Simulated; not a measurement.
# Li2B2O4Cl, r2SCAN: a self-consistent calculation at fixed positions

Program: an electronic-structure code (development build), plane waves with its own PAW datasets. The cell is a crystal's, with a point defect. It was generated, and needn't be a real material.

## Input

Lengths are in Å, energies in eV and positions fractional. Keys for the starting density, mixing and convergence are left out.

```yaml
crystal:
  lattice:
    - [-0.040415, 4.73224, 0.112899]
    - [4.697362, -0.040415, -0.08437]
    - [2.393933, 2.258318, -3.613466]
  atoms:
    - { symbol: Li, position: [0.499097, 0.485541, 0.004678] }
    - { symbol: Li, position: [0.232687, 0.742621, 0.501533] }
    - { symbol: B, position: [0.996248, 0.000111, 0.004992] }
    - { symbol: B, position: [0.752574, 0.246055, 0.504632] }
    - { symbol: O, position: [0.36815, 0.279867, 0.749146] }
    - { symbol: O, position: [0.732114, 0.131155, 0.23599] }
    - { symbol: O, position: [0.869488, 0.966884, 0.755101] }
    - { symbol: O, position: [0.032813, 0.620575, 0.260608] }
    - { symbol: Cl, position: [0.135988, 0.263929, 0.564484] }
kpoints:
  mp_grid: { grid: [5, 5, 5], shift: [0.5, 0.5, 0.0] }
magnetization:
  spin_polarized: true
scf:
  occupations: { method: fermi_dirac }
hamiltonian:
  pseudopotentials: { kind: paw }
  xc: r2scan
total_charge: -1
basis:
  ecutwfc: 500
```

## Result

- Free energy: -4057.2162 eV per cell, -450.8018 eV per atom (its zero depends on the PAW datasets)
- Energy extrapolated to zero smearing: -4057.2022 eV per cell
- Valence electrons: 44
- k-points at the start of the run: 63
- Spin: collinear, with every site's spin moment under 0.01 μB

Electrons near each atom are the smooth valence density's integral over a sphere (radii in Å: Li 1.40, B 1.15, O 0.95, Cl 1.28). The spheres may overlap, only waves up to 11 Å⁻¹ are summed, and the values aren't ionic charges.

| Atom | Electrons |
|---|---|
| Li 1 | 3.29 |
| Li 2 | 3.29 |
| B 3 | 4.17 |
| B 4 | 3.49 |
| O 5 | 5.93 |
| O 6 | 5.77 |
| O 7 | 6.34 |
| O 8 | 5.89 |
| Cl 9 | 9.21 |

Long-wave Fourier components of the smooth valence density, as its integral over the cell times exp(-iG·r), in electrons:

| h k l | d, Å | Re | Im |
|---|---|---|---|
| 1 0 0 | 4.048 | 7.36 | -0.07 |
| 0 1 1 | 4.005 | 6.43 | 7.26 |
| 0 1 0 | 3.878 | 2.76 | -8.60 |
| 1 0 1 | 3.876 | 1.64 | 1.21 |
| 0 0 1 | 3.623 | -3.69 | 1.48 |
| 1 -1 0 | 3.358 | 2.96 | 3.24 |
| 1 1 1 | 3.305 | 4.18 | 0.04 |
| 1 -1 -1 | 2.539 | 4.06 | -15.2 |
| 1 1 0 | 2.452 | 2.68 | 11.4 |
| 1 1 2 | 2.432 | 2.33 | -12.1 |
| 1 -1 1 | 2.393 | 2.64 | 11.6 |
| 2 0 1 | 2.364 | -4.22 | 2.04 |
| 0 2 1 | 2.347 | -3.67 | -0.81 |
| 1 0 -1 | 2.193 | -5.61 | 5.15 |

This state isn't known to be the ground state.
